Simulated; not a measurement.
# Sr3V2O8, PBE: a self-consistent calculation at fixed positions

Program: an electronic-structure code (development build), plane waves with its own PAW datasets. The cell is strained, with displaced atoms. It was generated, and needn't be a real material.

## Input

Lengths are in Å, energies in eV and positions fractional. Keys for the starting density, mixing and convergence are left out.

```yaml
crystal:
  lattice:
    - [2.84680809, 1.60375636, 6.91745679]
    - [-2.66462807, 1.50645145, 6.86459767]
    - [0.0068214, -3.11279975, 6.89165501]
  atoms:
    - { symbol: Sr, position: [0.98918972, 0.01735238, 0.9959854] }
    - { symbol: Sr, position: [0.79680523, 0.80305791, 0.80102357] }
    - { symbol: Sr, position: [0.21018598, 0.1972292, 0.20326978] }
    - { symbol: V, position: [0.60934521, 0.58789871, 0.57849818] }
    - { symbol: V, position: [0.4185282, 0.39835804, 0.38544926] }
    - { symbol: O, position: [0.66753849, 0.67457476, 0.68195873] }
    - { symbol: O, position: [0.32178852, 0.33004935, 0.32697842] }
    - { symbol: O, position: [0.73192042, 0.24791384, 0.72653325] }
    - { symbol: O, position: [0.72379812, 0.72944067, 0.2568656] }
    - { symbol: O, position: [0.2375595, 0.73918265, 0.73567503] }
    - { symbol: O, position: [0.25917689, 0.74725042, 0.29529476] }
    - { symbol: O, position: [0.75229927, 0.27609828, 0.27258342] }
    - { symbol: O, position: [0.28504335, 0.26661309, 0.74226778] }
kpoints:
  mp_grid: { grid: [4, 4, 4], shift: [0.0, 0.0, 0.0] }
magnetization:
  spin_polarized: false
scf:
  occupations: { method: fermi_dirac, width: 0.1122 }
  lower_state_search: "off"
hamiltonian:
  pseudopotentials: { kind: paw }
  xc: pbe
total_charge: 1
basis:
  ecutwfc: 420
```

## Result

- Free energy: -21017.9741 eV per cell, -1616.7672 eV per atom (its zero depends on the PAW datasets)
- Energy extrapolated to zero smearing: -21017.8333 eV per cell
- Valence electrons: 103
- k-points at the start of the run: 36
- Spin: not polarised

Electrons near each atom are the smooth valence density's integral over a sphere (radii in Å: Sr 1.40, V 1.40, O 0.95). The spheres may overlap, only waves up to 11 Å⁻¹ are summed, and the values aren't ionic charges.

| Atom | Electrons |
|---|---|
| Sr 1 | 7.99 |
| Sr 2 | 7.99 |
| Sr 3 | 7.99 |
| V 4 | 16.61 |
| V 5 | 16.56 |
| O 6 | 5.63 |
| O 7 | 5.86 |
| O 8 | 5.91 |
| O 9 | 6.05 |
| O 10 | 5.67 |
| O 11 | 5.76 |
| O 12 | 5.81 |
| O 13 | 5.74 |

Long-wave Fourier components of the smooth valence density, as its integral over the cell times exp(-iG·r), in electrons:

| h k l | d, Å | Re | Im |
|---|---|---|---|
| 1 1 1 | 6.890 | 2.37 | 0.82 |
| 1 0 0 | 4.710 | -14.0 | 1.71 |
| 0 0 1 | 4.552 | -14.7 | -1.40 |
| 0 1 0 | 4.540 | -13.4 | -1.36 |
| 0 1 1 | 4.341 | 7.59 | 1.33 |
| 1 0 1 | 4.283 | 7.39 | 1.33 |
| 1 1 0 | 4.251 | 8.22 | -0.01 |
| 2 1 1 | 3.553 | -15.7 | 0.44 |
| 1 1 2 | 3.464 | -15.0 | -1.12 |
| 2 2 2 | 3.445 | -23.3 | -1.40 |
| 1 2 1 | 3.438 | -16.3 | -1.48 |
| 2 1 2 | 3.121 | 22.3 | 1.20 |
| 1 2 2 | 3.113 | 21.3 | 2.84 |
| 2 2 1 | 3.093 | 22.3 | -0.43 |

This state isn't known to be the ground state.
